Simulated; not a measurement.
# Bi2K2F12, PBE: a self-consistent calculation at fixed positions

Program: an electronic-structure code (development build), plane waves with its own PAW datasets. The cell is a slab in vacuum. It was generated, and needn't be a real material.

## Input

Lengths are in Å, energies in eV and positions fractional. Keys for the starting density, mixing and convergence are left out.

```yaml
crystal:
  lattice:
    - [10.077223, 0.0, 0.0]
    - [-0.165023, -5.175773, 0.0]
    - [0.0, 0.0, 20.31564869]
  atoms:
    - { symbol: Bi, position: [0.237731, 0.974959, 0.4253552] }
    - { symbol: Bi, position: [0.743248, 0.951794, 0.41637727] }
    - { symbol: K, position: [0.981026, 0.477208, 0.55589253] }
    - { symbol: K, position: [0.48768, 0.410054, 0.54489618] }
    - { symbol: F, position: [0.265051, 0.632669, 0.50044763] }
    - { symbol: F, position: [0.745742, 0.676861, 0.60118732] }
    - { symbol: F, position: [0.261627, 0.267079, 0.61797264] }
    - { symbol: F, position: [0.727563, 0.2504, 0.48300557] }
    - { symbol: F, position: [0.076606, 0.055817, 0.50495334] }
    - { symbol: F, position: [0.886993, 0.721748, 0.45871672] }
    - { symbol: F, position: [0.112075, 0.837778, 0.6228492] }
    - { symbol: F, position: [0.882219, 0.328117, 0.39024644] }
    - { symbol: F, position: [0.649724, 0.072345, 0.60845641] }
    - { symbol: F, position: [0.369183, 0.757161, 0.3771508] }
    - { symbol: F, position: [0.602473, 0.799005, 0.49347669] }
    - { symbol: F, position: [0.382934, 0.254949, 0.45243193] }
kpoints:
  mp_grid: { grid: [2, 4, 1], shift: [0.5, 0.5, 0.0] }
magnetization:
  spin_polarized: false
scf:
  occupations: { method: fermi_dirac }
hamiltonian:
  pseudopotentials: { kind: paw }
  xc: pbe
basis:
  ecutwfc: 420
efield:
  axis: 3
  dipole_correction: true
  amplitude: -0.157
```

## Result

- Free energy: -37559.8957 eV per cell, -2347.4935 eV per atom (its zero depends on the PAW datasets)
- Energy extrapolated to zero smearing: -37559.4528 eV per cell
- Valence electrons: 132
- k-points at the start of the run: 4
- Spin: not polarised

Electrons near each atom are the smooth valence density's integral over a sphere (radii in Å: Bi 1.40, K 1.40, F 0.96). The spheres may overlap, only waves up to 11 Å⁻¹ are summed, and the values aren't ionic charges.

| Atom | Electrons |
|---|---|
| Bi 1 | 12.65 |
| Bi 2 | 12.65 |
| K 3 | 7.81 |
| K 4 | 7.87 |
| F 5 | 6.56 |
| F 6 | 6.37 |
| F 7 | 6.37 |
| F 8 | 6.64 |
| F 9 | 6.56 |
| F 10 | 6.65 |
| F 11 | 6.36 |
| F 12 | 6.55 |
| F 13 | 6.35 |
| F 14 | 6.68 |
| F 15 | 6.60 |
| F 16 | 6.67 |

Long-wave Fourier components of the smooth valence density, as its integral over the cell times exp(-iG·r), in electrons:

| h k l | d, Å | Re | Im |
|---|---|---|---|
| 0 0 1 | 20.316 | -115 | -4.10 |
| 0 0 2 | 10.158 | 73.3 | 8.60 |
| 1 0 0 | 10.072 | 0.41 | 1.84 |
| 1 0 1 | 9.024 | 0.92 | -0.60 |
| 1 0 -1 | 9.024 | -0.96 | -4.03 |
| 1 0 2 | 7.152 | -1.98 | 0.88 |
| 1 0 -2 | 7.152 | 0.06 | 5.09 |
| 0 0 3 | 6.772 | -24.9 | -13.3 |
| 1 0 3 | 5.620 | 2.17 | -1.38 |
| 1 0 -3 | 5.620 | 1.91 | -3.28 |
| 0 1 0 | 5.176 | 14.2 | 5.41 |
| 0 0 4 | 5.079 | -10.3 | 17.0 |
| 2 0 0 | 5.036 | -27.6 | 2.01 |
| 0 1 1 | 5.016 | -8.34 | -12.3 |

This state isn't known to be the ground state.
